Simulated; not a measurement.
# Pt3IPr, r2SCAN: a self-consistent calculation at fixed positions

Program: an electronic-structure code (development build), plane waves with its own PAW datasets. The cell is a known structure type with other elements put in, at an estimated volume. It was generated, and needn't be a real material.

## Input

Lengths are in Å, energies in eV and positions fractional. Keys for the starting density, mixing and convergence are left out.

```yaml
crystal:
  lattice:
    - [4.529484, 0.0, 0.0]
    - [0.0, 4.529484, 0.0]
    - [0.0, 0.0, 5.731404]
  atoms:
    - { symbol: Pt, position: [0.5, 0.5, 0.1059] }
    - { symbol: I, position: [0.5, 0.5, 0.662] }
    - { symbol: Pt, position: [0.0, 0.5, 0.5] }
    - { symbol: Pt, position: [0.5, 0.0, 0.5] }
    - { symbol: Pr, position: [0.0, 0.0, 0.0] }
kpoints:
  mp_grid: { grid: [4, 4, 3], shift: [0.5, 0.5, 0.0] }
magnetization:
  spin_polarized: false
scf:
  occupations: { method: fermi_dirac }
  lower_state_search: "off"
hamiltonian:
  pseudopotentials: { kind: paw }
  xc: r2scan
basis:
  ecutwfc: 500
```

## Result

- Free energy: -52085.4200 eV per cell, -10417.0840 eV per atom (its zero depends on the PAW datasets)
- Energy extrapolated to zero smearing: -52085.2268 eV per cell
- Valence electrons: 84
- k-points at the start of the run: 6
- Spin: not polarised

Electrons near each atom are the smooth valence density's integral over a sphere (radii in Å: Pt 1.40, I 1.40, Pr 1.40). The spheres may overlap, only waves up to 11 Å⁻¹ are summed, and the values aren't ionic charges.

| Atom | Electrons |
|---|---|
| Pt 1 | 16.95 |
| I 2 | 15.64 |
| Pt 3 | 17.14 |
| Pt 4 | 17.14 |
| Pr 5 | 10.23 |

Long-wave Fourier components of the smooth valence density, as its integral over the cell times exp(-iG·r), in electrons:

| h k l | d, Å | Re | Im |
|---|---|---|---|
| 0 0 1 | 5.731 | -16.5 | 2.51 |
| 0 1 0 | 4.529 | -18.8 | 0.00 |
| 1 0 0 | 4.529 | -18.8 | 0.00 |
| 0 1 1 | 3.554 | 2.82 | -1.98 |
| 0 1 -1 | 3.554 | 2.82 | 1.98 |
| 1 0 1 | 3.554 | 2.82 | -1.98 |
| 1 0 -1 | 3.554 | 2.82 | 1.98 |
| 1 1 0 | 3.203 | 4.92 | 0.00 |
| 1 -1 0 | 3.203 | 4.92 | 0.00 |
| 0 0 2 | 2.866 | 24.4 | -18.9 |
| 1 1 1 | 2.796 | 28.4 | 1.74 |
| 1 1 -1 | 2.796 | 28.4 | -1.74 |
| 1 -1 1 | 2.796 | 28.4 | 1.74 |
| 1 -1 -1 | 2.796 | 28.4 | -1.74 |

A later search on this cell and these settings reached a state 2.5 meV per atom lower, so the state above isn't the ground state.
